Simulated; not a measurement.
# Pd6Se4Rb2, PBE: a self-consistent calculation at fixed positions

Program: an electronic-structure code (development build), plane waves with its own PAW datasets. The cell is a known structure type with other elements put in, then strained and with its atoms displaced. It was generated, and needn't be a real material.

## Input

Lengths are in Å, energies in eV and positions fractional. Keys for the starting density, mixing and convergence are left out.

```yaml
crystal:
  lattice:
    - [0.018176, 4.375154, 0.036112]
    - [8.107007, -2.153233, 0.012084]
    - [3.46973, -0.051513, -7.678654]
  atoms:
    - { symbol: Pd, position: [0.070838, 0.10043, 0.593926] }
    - { symbol: Pd, position: [0.990569, 0.920709, 0.395263] }
    - { symbol: Se, position: [0.525051, 0.038275, 0.786927] }
    - { symbol: Se, position: [0.458195, 0.953227, 0.220854] }
    - { symbol: Pd, position: [0.561105, 0.1903, 0.358745] }
    - { symbol: Pd, position: [0.404187, 0.803659, 0.646355] }
    - { symbol: Pd, position: [0.691118, 0.384776, 0.563309] }
    - { symbol: Pd, position: [0.315334, 0.618355, 0.452423] }
    - { symbol: Se, position: [0.21117, 0.395436, 0.318633] }
    - { symbol: Se, position: [0.768783, 0.595449, 0.714184] }
    - { symbol: Rb, position: [0.14907, 0.275314, 0.971352] }
    - { symbol: Rb, position: [0.838788, 0.720344, 0.056234] }
kpoints:
  mp_grid: { grid: [4, 3, 3], shift: [0.5, 0.5, 0.0] }
magnetization:
  spin_polarized: false
scf:
  occupations: { method: fermi_dirac }
  lower_state_search: "off"
hamiltonian:
  pseudopotentials: { kind: paw }
  xc: pbe
basis:
  ecutwfc: 420
```

## Result

- Free energy: -70252.5668 eV per cell, -5854.3806 eV per atom (its zero depends on the PAW datasets)
- Energy extrapolated to zero smearing: -70252.3759 eV per cell
- Valence electrons: 190
- k-points at the start of the run: 18
- Spin: not polarised

Electrons near each atom are the smooth valence density's integral over a sphere (radii in Å: Pd 1.40, Se 1.40, Rb 1.40). The spheres may overlap, only waves up to 11 Å⁻¹ are summed, and the values aren't ionic charges.

| Atom | Electrons |
|---|---|
| Pd 1 | 17.26 |
| Pd 2 | 17.24 |
| Se 3 | 14.97 |
| Se 4 | 15.05 |
| Pd 5 | 17.23 |
| Pd 6 | 17.20 |
| Pd 7 | 17.19 |
| Pd 8 | 17.23 |
| Se 9 | 15.06 |
| Se 10 | 14.98 |
| Rb 11 | 7.47 |
| Rb 12 | 7.46 |

Long-wave Fourier components of the smooth valence density, as its integral over the cell times exp(-iG·r), in electrons:

| h k l | d, Å | Re | Im |
|---|---|---|---|
| 0 0 1 | 7.691 | -67.9 | 0.53 |
| 0 1 0 | 7.408 | 17.0 | -1.36 |
| 0 1 1 | 6.936 | -6.96 | -0.96 |
| 0 1 -1 | 4.496 | 14.6 | 6.26 |
| 1 0 0 | 4.212 | -22.8 | -8.61 |
| 0 1 2 | 4.182 | -2.15 | -1.99 |
| 1 -1 0 | 4.179 | -10.2 | -5.37 |
| 0 2 1 | 4.045 | 17.8 | 0.57 |
| 1 -1 -1 | 3.893 | -10.9 | 2.83 |
| 1 0 1 | 3.861 | -17.7 | 5.33 |
| 0 0 2 | 3.845 | -9.91 | 2.29 |
| 0 2 0 | 3.704 | 12.6 | -1.08 |
| 1 0 -1 | 3.548 | 22.2 | 10.4 |
| 1 -1 1 | 3.485 | 8.84 | -0.30 |

This state isn't known to be the ground state.
